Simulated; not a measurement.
# Ag8Se4, r2SCAN: a self-consistent calculation at fixed positions

Program: an electronic-structure code (development build), plane waves with its own PAW datasets. The cell is strained, with displaced atoms. It was generated, and needn't be a real material.

## Input

Lengths are in Å, energies in eV and positions fractional. Keys for the starting density, mixing and convergence are left out.

```yaml
crystal:
  lattice:
    - [4.281799, -0.034367, 0.025693]
    - [-0.056038, 6.9088, 0.005685]
    - [0.046066, 0.006251, 7.699908]
  atoms:
    - { symbol: Ag, position: [0.880685, 0.088104, 0.475987] }
    - { symbol: Ag, position: [0.760264, 0.937289, 0.920354] }
    - { symbol: Ag, position: [0.321588, 0.356662, 0.482796] }
    - { symbol: Ag, position: [0.137235, 0.621806, 0.038638] }
    - { symbol: Ag, position: [0.405158, 0.772857, 0.361773] }
    - { symbol: Ag, position: [0.010066, 0.217798, 0.871555] }
    - { symbol: Ag, position: [0.02156, 0.7524, 0.664198] }
    - { symbol: Ag, position: [0.525279, 0.243605, 0.128983] }
    - { symbol: Se, position: [0.128282, 0.95231, 0.184932] }
    - { symbol: Se, position: [0.383569, 0.989485, 0.658755] }
    - { symbol: Se, position: [0.525259, 0.462363, 0.848818] }
    - { symbol: Se, position: [0.858938, 0.496294, 0.379902] }
kpoints:
  mp_grid: { grid: [4, 3, 3], shift: [0.5, 0.0, 0.5] }
magnetization:
  spin_polarized: false
scf:
  occupations: { method: fermi_dirac }
  lower_state_search: "off"
hamiltonian:
  pseudopotentials: { kind: paw }
  xc: r2scan
basis:
  ecutwfc: 500
```

## Result

- Free energy: -82741.7507 eV per cell, -6895.1459 eV per atom (its zero depends on the PAW datasets)
- Energy extrapolated to zero smearing: -82741.7480 eV per cell
- Valence electrons: 216
- k-points at the start of the run: 18
- Spin: not polarised

Electrons near each atom are the smooth valence density's integral over a sphere (radii in Å: Ag 1.40, Se 1.40). The spheres may overlap, only waves up to 11 Å⁻¹ are summed, and the values aren't ionic charges.

| Atom | Electrons |
|---|---|
| Ag 1 | 18.16 |
| Ag 2 | 18.37 |
| Ag 3 | 18.22 |
| Ag 4 | 18.12 |
| Ag 5 | 18.29 |
| Ag 6 | 18.29 |
| Ag 7 | 18.26 |
| Ag 8 | 18.05 |
| Se 9 | 15.42 |
| Se 10 | 15.38 |
| Se 11 | 15.09 |
| Se 12 | 15.19 |

Long-wave Fourier components of the smooth valence density, as the integral over the cell of the density times exp(-iG·r), in electrons:

| h k l | d, Å | Re | Im |
|---|---|---|---|
| 0 0 1 | 7.699 | -2.79 | 2.06 |
| 0 1 0 | 6.908 | 14.1 | -2.37 |
| 0 1 1 | 5.146 | -0.23 | 3.43 |
| 0 1 -1 | 5.137 | -1.25 | -11.3 |
| 1 0 0 | 4.281 | 12.9 | -14.9 |
| 0 0 2 | 3.850 | 21.5 | 18.4 |
| 1 0 1 | 3.761 | -6.15 | 16.1 |
| 1 0 -1 | 3.723 | 9.74 | -1.11 |
| 1 -1 0 | 3.666 | -1.39 | -5.18 |
| 1 1 0 | 3.613 | 22.8 | 21.2 |
| 0 2 0 | 3.454 | 3.65 | 9.03 |
| 0 1 2 | 3.365 | -0.21 | -35.7 |
| 0 1 -2 | 3.360 | -18.1 | 5.04 |
| 1 -1 1 | 3.322 | -7.41 | 15.6 |

This state isn't known to be the ground state.
